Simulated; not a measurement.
# AuO6La3, r2SCAN: a self-consistent calculation at fixed positions

Program: an electronic-structure code (development build), plane waves with its own PAW datasets. The system is an isolated atom, molecule or cluster in a periodic box.

## Input

Lengths are in Å, energies in eV and positions fractional. Keys for the starting density, mixing and convergence are left out.

```yaml
crystal:
  lattice:
    - [13.304799, 0.0, 0.0]
    - [0.0, 13.10014, 0.0]
    - [0.0, 0.0, 13.006001]
  atoms:
    - { symbol: Au, position: [0.537939639, 0.609272174, 0.513027296] }
    - { symbol: O, position: [0.404673881, 0.550568409, 0.492718981] }
    - { symbol: O, position: [0.558927576, 0.621874914, 0.370912086] }
    - { symbol: O, position: [0.518878505, 0.589206527, 0.66874106] }
    - { symbol: O, position: [0.676180437, 0.671121533, 0.543375842] }
    - { symbol: La, position: [0.433110933, 0.394371486, 0.640259543] }
    - { symbol: La, position: [0.323819563, 0.66932399, 0.658991233] }
    - { symbol: O, position: [0.487768983, 0.328878467, 0.481433845] }
    - { symbol: La, position: [0.480768737, 0.438936691, 0.33125894] }
    - { symbol: O, position: [0.645795847, 0.411344664, 0.353946461] }
kpoints:
  mp_grid: { grid: [1, 1, 1], shift: [0.0, 0.0, 0.0] }
magnetization:
  spin_polarized: false
scf:
  occupations: { method: methfessel_paxton, width: 0.0155 }
  lower_state_search: "off"
hamiltonian:
  pseudopotentials: { kind: paw }
  xc: r2scan
basis:
  ecutwfc: 500
```

## Result

- Free energy: -35356.9906 eV per cell, -3535.6991 eV per atom (its zero depends on the PAW datasets)
- Energy extrapolated to zero smearing: -35356.9900 eV per cell
- Valence electrons: 88
- k-points at the start of the run: 1
- Spin: not polarised

Electrons near each atom are the smooth valence density's integral over a sphere (radii in Å: Au 1.40, O 0.95, La 1.40). The spheres may overlap, only waves up to 11 Å⁻¹ are summed, and the values aren't ionic charges.

| Atom | Electrons |
|---|---|
| Au 1 | 18.31 |
| O 2 | 5.60 |
| O 3 | 5.55 |
| O 4 | 5.50 |
| O 5 | 5.36 |
| La 6 | 8.09 |
| La 7 | 8.04 |
| O 8 | 5.52 |
| La 9 | 8.20 |
| O 10 | 5.41 |

Long-wave Fourier components of the smooth valence density, as its integral over the cell times exp(-iG·r), in electrons:

| h k l | d, Å | Re | Im |
|---|---|---|---|
| 1 0 0 | 13.305 | -70.7 | 0.15 |
| 0 1 0 | 13.100 | -62.6 | 16.7 |
| 0 0 1 | 13.006 | -64.2 | 5.30 |
| 1 1 0 | 9.335 | 50.1 | -10.5 |
| 1 -1 0 | 9.335 | 53.5 | 9.28 |
| 1 0 1 | 9.300 | 64.3 | -4.35 |
| 1 0 -1 | 9.300 | 40.5 | -1.58 |
| 0 1 1 | 9.230 | 34.4 | -14.9 |
| 0 1 -1 | 9.230 | 55.9 | -13.7 |
| 1 1 1 | 7.584 | -35.7 | 11.7 |
| 1 1 -1 | 7.584 | -31.9 | 9.99 |
| 1 -1 1 | 7.584 | -54.9 | -9.62 |
| 1 -1 -1 | 7.584 | -28.7 | -5.50 |
| 2 0 0 | 6.652 | 36.3 | -2.25 |

This state isn't known to be the ground state.
